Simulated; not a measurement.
# Sn2Lu2Ag2, PBE with spin-orbit coupling: a self-consistent calculation at fixed positions

Program: an electronic-structure code (development build), plane waves with its own PAW datasets. The cell matches entry 7209347 of the Crystallography Open Database, at 1.000 times its volume per atom.

## Input

Lengths are in Å, energies in eV and positions fractional. Keys for the starting density, mixing and convergence are left out.

```yaml
crystal:
  lattice:
    - [4.634381, 0.0, 0.0]
    - [-2.317191, 4.013494, 0.0]
    - [0.0, 0.0, 7.231035]
  atoms:
    - { symbol: Sn, position: [0.3333, 0.6667, 0.279] }
    - { symbol: Sn, position: [0.6666, 0.3333, 0.779] }
    - { symbol: Lu, position: [0.0, 0.0, 0.0] }
    - { symbol: Lu, position: [0.0, 0.0, 0.5] }
    - { symbol: Ag, position: [0.3333, 0.6667, 0.685] }
    - { symbol: Ag, position: [0.6666, 0.3333, 0.185] }
kpoints:
  mp_grid: { grid: [5, 5, 3], shift: [0.0, 0.0, 0.0] }
magnetization:
  noncollinear: true
  spin_orbit: true
scf:
  occupations: { method: fermi_dirac }
hamiltonian:
  pseudopotentials: { kind: paw_fr }
  xc: pbe
basis:
  ecutwfc: 420
```

## Result

- Free energy: -56740.6370 eV per cell, -9456.7728 eV per atom (its zero depends on the PAW datasets)
- Energy extrapolated to zero smearing: -56740.6215 eV per cell
- Valence electrons: 116
- k-points at the start of the run: 24
- Spin: spinor wavefunctions, with every site's spin moment under 0.01 μB

Electrons near each atom are the smooth valence density's integral over a sphere (radii in Å: Sn 1.40, Lu 1.40, Ag 1.40). The spheres may overlap, only waves up to 11 Å⁻¹ are summed, and the values aren't ionic charges.

| Atom | Electrons |
|---|---|
| Sn 1 | 12.43 |
| Sn 2 | 12.43 |
| Lu 3 | 22.83 |
| Lu 4 | 22.83 |
| Ag 5 | 18.24 |
| Ag 6 | 18.24 |

Long-wave Fourier components of the smooth valence density, as its integral over the cell times exp(-iG·r), in electrons:

| h k l | d, Å | Re | Im |
|---|---|---|---|
| 0 1 0 | 4.013 | 14.4 | 0.00 |
| 1 0 0 | 4.013 | 14.4 | -0.01 |
| 1 -1 0 | 4.013 | 14.4 | -0.01 |
| 0 0 2 | 3.615 | 0.63 | -14.0 |
| 0 1 1 | 3.509 | -6.43 | -12.5 |
| 0 1 -1 | 3.509 | 6.43 | -12.5 |
| 1 0 1 | 3.509 | 6.42 | 12.5 |
| 1 0 -1 | 3.509 | -6.43 | 12.5 |
| 1 -1 1 | 3.509 | -6.42 | -12.5 |
| 1 -1 -1 | 3.509 | 6.43 | -12.5 |
| 0 1 2 | 2.686 | 46.7 | 5.75 |
| 0 1 -2 | 2.686 | 46.7 | -5.75 |
| 1 0 2 | 2.686 | 46.7 | 5.76 |
| 1 0 -2 | 2.686 | 46.7 | -5.75 |

This state isn't known to be the ground state.
